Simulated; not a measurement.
# Cl2Co, PBE: a self-consistent calculation at fixed positions

Program: an electronic-structure code (development build), plane waves with its own PAW datasets. The cell is a crystal's, with a point defect. It was generated, and needn't be a real material.

## Input

Lengths are in Å, energies in eV and positions fractional. Keys for the starting density, mixing and convergence are left out.

```yaml
crystal:
  lattice:
    - [1.722611, 2.85555, -0.039676]
    - [-1.734072, 2.862167, -0.021818]
    - [-0.029698, -0.059044, 5.559165]
  atoms:
    - { symbol: Cl, position: [0.999742, 0.969341, 0.007921] }
    - { symbol: Co, position: [0.33427, 0.327079, 0.238337] }
    - { symbol: Cl, position: [0.651943, 0.672626, 0.746436] }
kpoints:
  mp_grid: { grid: [6, 6, 3], shift: [0.5, 0.5, 0.0] }
magnetization:
  spin_polarized: false
scf:
  occupations: { method: fermi_dirac }
  lower_state_search: "off"
hamiltonian:
  pseudopotentials: { kind: paw }
  xc: pbe
basis:
  ecutwfc: 420
```

## Result

- Free energy: -7282.2304 eV per cell, -2427.4101 eV per atom (its zero depends on the PAW datasets)
- Energy extrapolated to zero smearing: -7282.1708 eV per cell
- Valence electrons: 31
- k-points at the start of the run: 54
- Spin: not polarised

Electrons near each atom are the smooth valence density's integral over a sphere (radii in Å: Cl 1.28, Co 1.39). The spheres may overlap, only waves up to 11 Å⁻¹ are summed, and the values aren't ionic charges.

| Atom | Electrons |
|---|---|
| Cl 1 | 6.35 |
| Co 2 | 16.26 |
| Cl 3 | 6.24 |

Long-wave Fourier components of the smooth valence density, as its integral over the cell times exp(-iG·r), in electrons:

| h k l | d, Å | Re | Im |
|---|---|---|---|
| 0 0 1 | 5.558 | 6.62 | -9.79 |
| 0 1 0 | 2.963 | -4.12 | -7.39 |
| 1 0 0 | 2.953 | -4.92 | -7.96 |
| 1 1 0 | 2.858 | -4.82 | 8.08 |
| 0 0 2 | 2.779 | -12.1 | -2.53 |
| 1 0 -1 | 2.629 | 14.7 | -4.92 |
| 0 1 -1 | 2.617 | 15.0 | -4.30 |
| 0 1 1 | 2.613 | -10.4 | 3.56 |
| 1 0 1 | 2.586 | -9.96 | 3.22 |
| 1 1 -1 | 2.564 | -10.1 | -3.36 |
| 1 1 1 | 2.520 | 14.0 | 5.95 |
| 1 0 -2 | 2.044 | 8.51 | 6.54 |
| 0 1 -2 | 2.029 | 7.83 | 6.99 |
| 0 1 2 | 2.025 | 5.34 | 8.06 |

This state isn't known to be the ground state.
